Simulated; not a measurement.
# Ti2ErP2, PBE +U: a self-consistent calculation at fixed positions

Program: an electronic-structure code (development build), plane waves with its own PAW datasets. The cell is a known structure type with other elements put in, at an estimated volume. It was generated, and needn't be a real material.

## Input

Lengths are in Å, energies in eV and positions fractional. Keys for the starting density, mixing and convergence are left out.

```yaml
crystal:
  lattice:
    - [0.0, 3.92527988, 0.0]
    - [3.92527988, 0.0, 0.0]
    - [1.96263944, 1.96263944, -4.74821538]
  atoms:
    - { symbol: Ti, position: [0.75, 0.25, 0.5] }
    - { symbol: Ti, position: [0.25, 0.75, 0.5] }
    - { symbol: Er, position: [0.0, 0.0, 0.0] }
    - { symbol: P, position: [0.376, 0.376, 0.248] }
    - { symbol: P, position: [0.624, 0.624, 0.752] }
kpoints:
  mp_grid: { grid: [5, 5, 4], shift: [0.5, 0.5, 0.0] }
magnetization:
  spin_polarized: true
scf:
  occupations: { method: fermi_dirac }
hamiltonian:
  pseudopotentials: { kind: paw }
  xc: pbe
  hubbard:
    projectors: all-electron-ortho-atomic
    sites:
      - { species: Er, l: f, u_eff: 5.46 }
      - { species: Ti, l: d, u_eff: 5.37 }
basis:
  ecutwfc: 420
```

## Result

- Free energy: -18589.6843 eV per cell, -3717.9369 eV per atom (its zero depends on the PAW datasets)
- Energy extrapolated to zero smearing: -18589.6551 eV per cell
- Valence electrons: 56
- k-points at the start of the run: 51 (the crystal's symmetry wasn't imposed)
- Spin: collinear
- Total spin moment of the cell: about 4.0 μB

Electrons near each atom are the smooth valence density's integral over a sphere (radii in Å: Ti 1.40, Er 1.40, P 1.39). The spheres may overlap, only waves up to 11 Å⁻¹ are summed, and the values aren't ionic charges. The spin moments are the program's own, from other spheres that don't overlap.

| Atom | Electrons | Spin moment, μB |
|---|---|---|
| Ti 1 | 11.76 | 1.00 |
| Ti 2 | 11.73 | -0.36 |
| Er 3 | 20.02 | 3.00 |
| P 4 | 5.36 | -0.01 |
| P 5 | 5.36 | -0.01 |

Long-wave Fourier components of the smooth valence density, as its integral over the cell times exp(-iG·r), in electrons:

| h k l | d, Å | Re | Im |
|---|---|---|---|
| 0 0 1 | 4.748 | -1.21 | 0.00 |
| 0 1 0 | 3.628 | 12.5 | -0.04 |
| 1 0 0 | 3.628 | 12.5 | 0.04 |
| 0 1 1 | 3.628 | 12.5 | 0.04 |
| 1 0 1 | 3.628 | 12.5 | -0.04 |
| 1 -1 0 | 2.776 | 2.90 | 0.00 |
| 1 1 1 | 2.776 | 2.90 | 0.00 |
| 0 1 -1 | 2.464 | 13.9 | -0.02 |
| 1 0 -1 | 2.464 | 13.9 | 0.02 |
| 0 1 2 | 2.464 | 13.9 | 0.03 |
| 1 0 2 | 2.464 | 13.9 | -0.03 |
| 1 1 0 | 2.396 | 24.0 | 0.00 |
| 1 -1 1 | 2.396 | 24.0 | 0.00 |
| 1 -1 -1 | 2.396 | 24.0 | 0.00 |

This state isn't known to be the ground state. An open f shell has many self-consistent states, and a run often ends in a higher one.
